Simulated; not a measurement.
# Gd2Ir4, r2SCAN +U with spin-orbit coupling: a self-consistent calculation at fixed positions

Program: an electronic-structure code (development build), plane waves with its own PAW datasets. The cell matches entry 2310173 of the Crystallography Open Database, at 1.043 times its volume per atom.

## Input

Lengths are in Å, energies in eV and positions fractional. Keys for the starting density, mixing and convergence are left out.

```yaml
crystal:
  lattice:
    - [0.0, 3.828426, 3.828426]
    - [3.828426, 0.0, 3.828426]
    - [3.828426, 3.828426, 0.0]
  atoms:
    - { symbol: Gd, position: [0.0, 0.0, 0.0] }
    - { symbol: Gd, position: [0.25, 0.25, 0.25] }
    - { symbol: Ir, position: [0.625, 0.625, 0.625] }
    - { symbol: Ir, position: [0.125, 0.625, 0.625] }
    - { symbol: Ir, position: [0.625, 0.625, 0.125] }
    - { symbol: Ir, position: [0.625, 0.125, 0.625] }
kpoints:
  mp_grid: { grid: [4, 4, 4], shift: [0.0, 0.0, 0.0] }
magnetization:
  noncollinear: true
  spin_orbit: true
scf:
  occupations: { method: fermi_dirac }
hamiltonian:
  pseudopotentials: { kind: paw_fr }
  xc: r2scan
  hubbard:
    projectors: all-electron-ortho-atomic
    sites: [{ species: Ir, l: d, u_eff: 1.46 }]
basis:
  ecutwfc: 500
```

## Result

- Free energy: -66335.1385 eV per cell, -11055.8564 eV per atom (its zero depends on the PAW datasets)
- Energy extrapolated to zero smearing: -66334.9528 eV per cell
- Valence electrons: 104
- k-points at the start of the run: 36 (the crystal's symmetry wasn't imposed)
- Spin: spinor wavefunctions, with every site's spin moment under 0.01 μB

Electrons near each atom are the smooth valence density's integral over a sphere (radii in Å: Gd 1.40, Ir 1.40). The spheres may overlap, only waves up to 11 Å⁻¹ are summed, and the values aren't ionic charges.

| Atom | Electrons |
|---|---|
| Gd 1 | 15.86 |
| Gd 2 | 15.86 |
| Ir 3 | 16.08 |
| Ir 4 | 16.08 |
| Ir 5 | 16.08 |
| Ir 6 | 16.08 |

Eigenvalues of the Hubbard occupation matrices (spin and orbital together):

- Ir 3 5d: 0.70 0.70 0.73 0.73 0.80 0.80 0.85 0.85 0.90 0.90
- Ir 4 5d: 0.70 0.70 0.73 0.73 0.80 0.80 0.85 0.85 0.90 0.90
- Ir 5 5d: 0.70 0.70 0.73 0.73 0.80 0.80 0.85 0.85 0.90 0.90
- Ir 6 5d: 0.70 0.70 0.73 0.73 0.80 0.80 0.85 0.85 0.90 0.90

Long-wave Fourier components of the smooth valence density, as its integral over the cell times exp(-iG·r), in electrons:

| h k l | d, Å | Re | Im |
|---|---|---|---|
| 0 1 0 | 4.421 | -5.05 | 5.05 |
| 1 0 0 | 4.421 | -5.05 | 5.05 |
| 0 0 1 | 4.421 | -5.05 | 5.05 |
| 1 1 1 | 4.421 | -5.05 | -5.05 |
| 1 2 1 | 2.707 | 18.9 | 0.00 |
| 1 -1 0 | 2.707 | 18.9 | 0.00 |
| 2 1 1 | 2.707 | 18.9 | 0.00 |
| 0 1 -1 | 2.707 | 18.9 | 0.00 |
| 1 0 -1 | 2.707 | 18.9 | 0.00 |
| 1 1 2 | 2.707 | 18.9 | 0.00 |
| 0 2 1 | 2.309 | 18.3 | 18.3 |
| 1 2 0 | 2.309 | 18.3 | 18.3 |
| 1 -1 1 | 2.309 | 18.3 | -18.3 |
| 1 -1 -1 | 2.309 | 18.3 | 18.3 |

A later search on this cell and these settings reached a state 2621 meV per atom lower, so the state above isn't the ground state.
